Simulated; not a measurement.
# Ti2O4, PBE: a self-consistent calculation at fixed positions

Program: an electronic-structure code (development build), plane waves with its own PAW datasets. The cell is strained, with displaced atoms. It was generated, and needn't be a real material.

## Input

Lengths are in Å, energies in eV and positions fractional. Keys for the starting density, mixing and convergence are left out.

```yaml
crystal:
  lattice:
    - [-1.8293739, 1.84463969, 4.66571791]
    - [1.85195274, -1.86616165, 4.68324693]
    - [1.8528597, 1.88964745, -4.67427238]
  atoms:
    - { symbol: Ti, position: [0.00477071, 0.01631447, 0.99689976], spin: 1.0 }
    - { symbol: Ti, position: [0.75300329, 0.26008561, 0.5208978], spin: 1.0 }
    - { symbol: O, position: [0.19875158, 0.1923655, 0.03269191] }
    - { symbol: O, position: [0.90216182, 0.43560219, 0.49684895] }
    - { symbol: O, position: [0.55706991, 0.0633486, 0.47162565] }
    - { symbol: O, position: [0.84128778, 0.83998154, 0.04246963] }
kpoints:
  mp_grid: { grid: [5, 5, 7], shift: [0.0, 0.5, 0.0] }
magnetization:
  spin_polarized: true
scf:
  occupations: { method: gaussian, width: 0.0318 }
hamiltonian:
  pseudopotentials: { kind: paw }
  xc: pbe
basis:
  ecutwfc: 420
```

## Result

- Free energy: -7270.5168 eV per cell, -1211.7528 eV per atom (its zero depends on the PAW datasets)
- Energy extrapolated to zero smearing: -7270.5168 eV per cell
- Valence electrons: 48
- k-points at the start of the run: 88
- Spin: collinear, with every site's spin moment under 0.01 μB

Electrons near each atom are the smooth valence density's integral over a sphere (radii in Å: Ti 1.40, O 0.95). The spheres may overlap, only waves up to 11 Å⁻¹ are summed, and the values aren't ionic charges.

| Atom | Electrons |
|---|---|
| Ti 1 | 13.35 |
| Ti 2 | 13.87 |
| O 3 | 6.09 |
| O 4 | 5.95 |
| O 5 | 6.05 |
| O 6 | 5.86 |

Long-wave Fourier components of the smooth valence density, as its integral over the cell times exp(-iG·r), in electrons:

| h k l | d, Å | Re | Im |
|---|---|---|---|
| 1 1 -1 | 4.674 | -0.87 | -1.66 |
| 0 1 -1 | 3.473 | 11.8 | 12.1 |
| 1 0 0 | 3.462 | 11.7 | 11.8 |
| 0 1 0 | 3.450 | 11.8 | -12.9 |
| 1 0 -1 | 3.438 | 12.9 | -13.0 |
| 0 0 1 | 2.647 | -0.12 | -1.79 |
| 1 -1 0 | 2.613 | 0.07 | -1.03 |
| 1 2 -2 | 2.398 | -0.43 | -0.98 |
| 1 2 -1 | 2.390 | -1.38 | -2.39 |
| 2 1 -1 | 2.387 | -2.54 | 1.32 |
| 2 1 -2 | 2.379 | -2.00 | -3.85 |
| 2 2 -2 | 2.337 | 7.09 | -1.33 |
| 1 1 0 | 2.303 | 2.44 | -0.83 |
| 1 1 -2 | 2.303 | 2.93 | -0.88 |

This state isn't known to be the ground state.
